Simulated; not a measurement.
# Cd2Ge2Li4S8, BLYP: a self-consistent calculation at fixed positions

Program: an electronic-structure code (development build), plane waves with its own PAW datasets. The cell matches entry 4302973 of the Crystallography Open Database, at 0.988 times its volume per atom.

## Input

Lengths are in Å, energies in eV and positions fractional. Keys for the starting density, mixing and convergence are left out.

```yaml
crystal:
  lattice:
    - [7.707441, 0.0, 0.0]
    - [0.0, 6.823278, 0.0]
    - [0.0, 0.0, 6.34414]
  atoms:
    - { symbol: Cd, position: [0.0, 0.85255, 0.37172] }
    - { symbol: Cd, position: [0.5, 0.14745, 0.87172] }
    - { symbol: Ge, position: [0.5, 0.82613, 0.37507] }
    - { symbol: Ge, position: [0.0, 0.17387, 0.87507] }
    - { symbol: Li, position: [0.7546, 0.6689, 0.877] }
    - { symbol: Li, position: [0.7454, 0.3311, 0.377] }
    - { symbol: Li, position: [0.2454, 0.6689, 0.877] }
    - { symbol: Li, position: [0.2546, 0.3311, 0.377] }
    - { symbol: S, position: [0.0, 0.86589, 0.77174] }
    - { symbol: S, position: [0.5, 0.13411, 0.27174] }
    - { symbol: S, position: [0.72929, 0.66872, 0.25376] }
    - { symbol: S, position: [0.77071, 0.33128, 0.75376] }
    - { symbol: S, position: [0.27071, 0.66872, 0.25376] }
    - { symbol: S, position: [0.22929, 0.33128, 0.75376] }
    - { symbol: S, position: [0.5, 0.80719, 0.72108] }
    - { symbol: S, position: [0.0, 0.19281, 0.22108] }
kpoints:
  mp_grid: { grid: [3, 3, 3], shift: [0.5, 0.0, 0.0] }
magnetization:
  spin_polarized: false
scf:
  occupations: { method: fermi_dirac }
  lower_state_search: "off"
hamiltonian:
  pseudopotentials: { kind: paw }
  xc: blyp
basis:
  ecutwfc: 420
```

## Result

- Free energy: -33237.8451 eV per cell, -2077.3653 eV per atom (its zero depends on the PAW datasets)
- Energy extrapolated to zero smearing: -33237.8451 eV per cell
- Valence electrons: 128
- k-points at the start of the run: 8
- Spin: not polarised

Electrons near each atom are the smooth valence density's integral over a sphere (radii in Å: Cd 1.40, Ge 1.40, Li 1.40, S 1.32). The spheres may overlap, only waves up to 11 Å⁻¹ are summed, and the values aren't ionic charges.

| Atom | Electrons |
|---|---|
| Cd 1 | 18.75 |
| Cd 2 | 18.75 |
| Ge 3 | 13.45 |
| Ge 4 | 13.45 |
| Li 5 | 2.91 |
| Li 6 | 2.91 |
| Li 7 | 2.91 |
| Li 8 | 2.91 |
| S 9 | 5.45 |
| S 10 | 5.45 |
| S 11 | 5.44 |
| S 12 | 5.44 |
| S 13 | 5.44 |
| S 14 | 5.44 |
| S 15 | 5.46 |
| S 16 | 5.46 |

Long-wave Fourier components of the smooth valence density, as its integral over the cell times exp(-iG·r), in electrons:

| h k l | d, Å | Re | Im |
|---|---|---|---|
| 0 1 0 | 6.823 | 28.9 | 0.00 |
| 1 1 0 | 5.109 | 0.00 | 2.60 |
| 1 -1 0 | 5.109 | 0.00 | -2.60 |
| 1 0 1 | 4.898 | -3.66 | -5.16 |
| 1 0 -1 | 4.898 | -3.66 | 5.16 |
| 0 1 1 | 4.646 | 28.6 | -28.0 |
| 0 1 -1 | 4.646 | -28.6 | -28.0 |
| 1 1 1 | 3.979 | -4.76 | -5.13 |
| 1 1 -1 | 3.979 | -4.76 | 5.13 |
| 1 -1 1 | 3.979 | -4.76 | -5.13 |
| 1 -1 -1 | 3.979 | -4.76 | 5.13 |
| 2 0 0 | 3.854 | 44.1 | 0.00 |
| 0 2 0 | 3.412 | -36.5 | 0.00 |
| 2 1 0 | 3.356 | 43.0 | 0.00 |

This state isn't known to be the ground state.
